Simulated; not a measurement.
# F, PBE: a self-consistent calculation at fixed positions

Program: an electronic-structure code (development build), plane waves with its own PAW datasets. The system is an isolated atom, molecule or cluster in a periodic box.

## Input

Lengths are in Å, energies in eV and positions fractional. Keys for the starting density, mixing and convergence are left out.

```yaml
crystal:
  lattice:
    - [7.662728, 0.0, 0.0]
    - [0.0, 6.125243, 0.0]
    - [0.0, 0.0, 9.121598]
  atoms:
    - { symbol: F, position: [0.094732, 0.905299, 0.242561] }
kpoints:
  mp_grid: { grid: [1, 1, 1], shift: [0.0, 0.0, 0.0] }
magnetization:
  spin_polarized: false
scf:
  occupations: { method: fermi_dirac }
  lower_state_search: "off"
hamiltonian:
  pseudopotentials: { kind: paw }
  xc: pbe
basis:
  ecutwfc: 420
```

## Result

- Free energy: -804.0287 eV per cell, -804.0287 eV per atom (its zero depends on the PAW datasets)
- Energy extrapolated to zero smearing: -803.8935 eV per cell
- Valence electrons: 7
- k-points at the start of the run: 1
- Spin: not polarised

Electrons near each atom are the smooth valence density's integral over a sphere (radii in Å: F 0.96). The spheres may overlap, only waves up to 11 Å⁻¹ are summed, and the values aren't ionic charges.

| Atom | Electrons |
|---|---|
| F 1 | 6.24 |

Long-wave Fourier components of the smooth valence density, as its integral over the cell times exp(-iG·r), in electrons:

| h k l | d, Å | Re | Im |
|---|---|---|---|
| 0 0 1 | 9.122 | 0.32 | -6.76 |
| 1 0 0 | 7.663 | 5.53 | -3.74 |
| 0 1 0 | 6.125 | 5.39 | 3.65 |
| 1 0 1 | 5.867 | -3.37 | -5.51 |
| 1 0 -1 | 5.867 | 3.87 | 5.18 |
| 0 1 1 | 5.085 | 3.77 | -5.05 |
| 0 1 -1 | 5.085 | -3.28 | 5.38 |
| 1 1 0 | 4.785 | 6.22 | 0.00 |
| 1 -1 0 | 4.785 | 2.31 | -5.77 |
| 0 0 2 | 4.561 | -6.12 | -0.57 |
| 1 1 1 | 4.237 | 0.28 | -6.02 |
| 1 1 -1 | 4.237 | 0.28 | 6.02 |
| 1 -1 1 | 4.237 | -5.48 | -2.50 |
| 1 -1 -1 | 4.237 | 5.69 | 1.97 |

This state isn't known to be the ground state.
